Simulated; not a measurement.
# AgErO2, r2SCAN +U: a self-consistent calculation at fixed positions

Program: an electronic-structure code (development build), plane waves with its own PAW datasets. The cell is a known structure type with other elements put in, then strained and with its atoms displaced. It was generated, and needn't be a real material.

## Input

Lengths are in Å, energies in eV and positions fractional. Keys for the starting density, mixing and convergence are left out.

```yaml
crystal:
  lattice:
    - [3.390116, -0.011558, -0.007689]
    - [-1.705068, 2.922647, 0.019327]
    - [-1.712239, 1.010254, 6.107302]
  atoms:
    - { symbol: Ag, position: [0.947281, 0.003292, 0.004876] }
    - { symbol: Er, position: [0.450867, 0.496444, 0.49399] }
    - { symbol: O, position: [0.12104, 0.889243, 0.33232] }
    - { symbol: O, position: [0.881209, 0.101416, 0.677524] }
kpoints:
  mp_grid: { grid: [6, 6, 3], shift: [0.0, 0.0, 0.5] }
magnetization:
  spin_polarized: false
scf:
  occupations: { method: methfessel_paxton, width: 0.0694 }
hamiltonian:
  pseudopotentials: { kind: paw }
  xc: r2scan
  hubbard:
    projectors: all-electron-ortho-atomic
    sites: [{ species: Er, l: f, u_eff: 4.91 }]
basis:
  ecutwfc: 500
```

## Result

- Free energy: -20839.3250 eV per cell, -5209.8313 eV per atom (its zero depends on the PAW datasets)
- Energy extrapolated to zero smearing: -20839.3253 eV per cell
- Valence electrons: 53
- k-points at the start of the run: 56
- Spin: not polarised

Electrons near each atom are the smooth valence density's integral over a sphere (radii in Å: Ag 1.40, Er 1.40, O 0.95). The spheres may overlap, only waves up to 11 Å⁻¹ are summed, and the values aren't ionic charges.

| Atom | Electrons |
|---|---|
| Ag 1 | 18.23 |
| Er 2 | 20.31 |
| O 3 | 5.82 |
| O 4 | 5.77 |

Eigenvalues of the Hubbard occupation matrices (for one spin):

- Er 2 4f: 0.04 0.58 1.00 1.00 1.00 1.00 1.00

Long-wave Fourier components of the smooth valence density, as its integral over the cell times exp(-iG·r), in electrons:

| h k l | d, Å | Re | Im |
|---|---|---|---|
| 0 0 1 | 6.098 | -7.68 | -1.07 |
| 0 0 2 | 3.049 | 22.3 | 0.63 |
| 1 -1 -1 | 2.907 | 4.85 | 1.07 |
| 1 0 0 | 2.886 | 4.59 | -0.36 |
| 0 1 0 | 2.876 | 5.08 | -0.35 |
| 1 -1 0 | 2.791 | 25.7 | 7.93 |
| 0 1 1 | 2.787 | 27.2 | 0.21 |
| 1 0 -1 | 2.783 | 26.6 | 7.94 |
| 1 -1 -2 | 2.483 | 15.1 | 6.80 |
| 1 0 1 | 2.464 | 14.7 | 7.71 |
| 0 1 -1 | 2.447 | 16.0 | -0.51 |
| 0 1 2 | 2.292 | -8.70 | -1.76 |
| 1 0 -2 | 2.282 | -9.29 | 0.73 |
| 1 -1 1 | 2.281 | -8.50 | -0.12 |

This state isn't known to be the ground state.
